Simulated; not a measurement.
# Si4La4Pt4, PBE with spin-orbit coupling: a self-consistent calculation at fixed positions

Program: an electronic-structure code (development build), plane waves with its own PAW datasets. The cell is a known structure type with other elements put in, at an estimated volume. It was generated, and needn't be a real material.

## Input

Lengths are in Å, energies in eV and positions fractional. Keys for the starting density, mixing and convergence are left out.

```yaml
crystal:
  lattice:
    - [7.205031, 0.0, 0.0]
    - [0.0, 4.465715, 0.0]
    - [0.0, 0.0, 7.791511]
  atoms:
    - { symbol: Si, position: [0.31, 0.25, 0.414] }
    - { symbol: Si, position: [0.19, 0.75, 0.914] }
    - { symbol: Si, position: [0.81, 0.25, 0.086] }
    - { symbol: Si, position: [0.69, 0.75, 0.586] }
    - { symbol: La, position: [0.992, 0.25, 0.7] }
    - { symbol: La, position: [0.508, 0.75, 0.2] }
    - { symbol: La, position: [0.492, 0.25, 0.8] }
    - { symbol: La, position: [0.008, 0.75, 0.3] }
    - { symbol: Pt, position: [0.207, 0.25, 0.098] }
    - { symbol: Pt, position: [0.293, 0.75, 0.598] }
    - { symbol: Pt, position: [0.707, 0.25, 0.402] }
    - { symbol: Pt, position: [0.793, 0.75, 0.902] }
kpoints:
  mp_grid: { grid: [3, 4, 3], shift: [0.0, 0.5, 0.0] }
magnetization:
  noncollinear: true
  spin_orbit: true
scf:
  occupations: { method: fermi_dirac }
hamiltonian:
  pseudopotentials: { kind: paw_fr }
  xc: pbe
basis:
  ecutwfc: 420
```

## Result

- Free energy: -77807.8006 eV per cell, -6483.9834 eV per atom (its zero depends on the PAW datasets)
- Energy extrapolated to zero smearing: -77807.6727 eV per cell
- Valence electrons: 132
- k-points at the start of the run: 8
- Spin: spinor wavefunctions, with every site's spin moment under 0.01 μB

Electrons near each atom are the smooth valence density's integral over a sphere (radii in Å: Si 1.40, La 1.40, Pt 1.40). The spheres may overlap, only waves up to 11 Å⁻¹ are summed, and the values aren't ionic charges.

| Atom | Electrons |
|---|---|
| Si 1 | 3.34 |
| Si 2 | 3.34 |
| Si 3 | 3.34 |
| Si 4 | 3.34 |
| La 5 | 8.29 |
| La 6 | 8.29 |
| La 7 | 8.29 |
| La 8 | 8.29 |
| Pt 9 | 17.03 |
| Pt 10 | 17.03 |
| Pt 11 | 17.03 |
| Pt 12 | 17.03 |

Long-wave Fourier components of the smooth valence density, as the integral over the cell of the density times exp(-iG·r), in electrons:

| h k l | d, Å | Re | Im |
|---|---|---|---|
| 1 0 1 | 5.290 | 7.18 | 0.00 |
| 1 0 -1 | 5.290 | 7.18 | 0.00 |
| 0 0 2 | 3.896 | 2.27 | 0.00 |
| 0 1 1 | 3.874 | -12.5 | 0.00 |
| 0 1 -1 | 3.874 | 12.5 | 0.00 |
| 2 0 0 | 3.603 | -27.0 | 0.00 |
| 1 0 2 | 3.427 | -38.7 | 0.00 |
| 1 0 -2 | 3.427 | 38.7 | 0.00 |
| 1 1 1 | 3.412 | -33.7 | 0.00 |
| 1 1 -1 | 3.412 | -33.7 | 0.00 |
| 1 -1 1 | 3.412 | 33.7 | 0.00 |
| 1 -1 -1 | 3.412 | 33.7 | 0.00 |
| 2 0 1 | 3.270 | -13.8 | 0.00 |
| 2 0 -1 | 3.270 | 13.8 | 0.00 |

This state isn't known to be the ground state.
